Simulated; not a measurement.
# SLi2, PBE with spin-orbit coupling: a self-consistent calculation at fixed positions

Program: an electronic-structure code (development build), plane waves with its own PAW datasets. The cell matches entry 1537944 of the Crystallography Open Database, at 1.039 times its volume per atom.

## Input

Lengths are in Å, energies in eV and positions fractional. Keys for the starting density, mixing and convergence are left out.

```yaml
crystal:
  lattice:
    - [0.0, 2.88098113, 2.88098113]
    - [2.88098113, 0.0, 2.88098113]
    - [2.88098113, 2.88098113, 0.0]
  atoms:
    - { symbol: S, position: [0.0, 0.0, 0.0] }
    - { symbol: Li, position: [0.25, 0.25, 0.25] }
    - { symbol: Li, position: [0.75, 0.75, 0.75] }
kpoints:
  mp_grid: { grid: [5, 5, 5], shift: [0.0, 0.0, 0.0] }
magnetization:
  noncollinear: true
  spin_orbit: true
scf:
  occupations: { method: fermi_dirac }
hamiltonian:
  pseudopotentials: { kind: paw_fr }
  xc: pbe
basis:
  ecutwfc: 420
```

## Result

- Free energy: -1315.5046 eV per cell, -438.5015 eV per atom (its zero depends on the PAW datasets)
- Energy extrapolated to zero smearing: -1315.5046 eV per cell
- Valence electrons: 12
- k-points at the start of the run: 10
- Spin: spinor wavefunctions, with every site's spin moment under 0.01 μB

Electrons near each atom are the smooth valence density's integral over a sphere (radii in Å: S 1.32, Li 1.40). The spheres may overlap, only waves up to 11 Å⁻¹ are summed, and the values aren't ionic charges.

| Atom | Electrons |
|---|---|
| S 1 | 5.40 |
| Li 2 | 2.83 |
| Li 3 | 2.83 |

Long-wave Fourier components of the smooth valence density, as its integral over the cell times exp(-iG·r), in electrons:

| h k l | d, Å | Re | Im |
|---|---|---|---|
| 0 0 1 | 3.327 | 3.20 | 0.00 |
| 0 1 0 | 3.327 | 3.20 | 0.00 |
| 1 0 0 | 3.327 | 3.20 | 0.00 |
| 1 1 1 | 3.327 | 3.20 | 0.00 |
| 0 1 1 | 2.881 | -1.13 | 0.00 |
| 1 0 1 | 2.881 | -1.13 | 0.00 |
| 1 1 0 | 2.881 | -1.13 | 0.00 |
| 0 1 -1 | 2.037 | 3.85 | 0.00 |
| 1 0 -1 | 2.037 | 3.85 | 0.00 |
| 1 1 2 | 2.037 | 3.85 | 0.00 |
| 1 2 1 | 2.037 | 3.85 | 0.00 |
| 1 -1 0 | 2.037 | 3.85 | 0.00 |
| 2 1 1 | 2.037 | 3.85 | 0.00 |
| 0 1 2 | 1.737 | 0.25 | 0.00 |

This state isn't known to be the ground state.
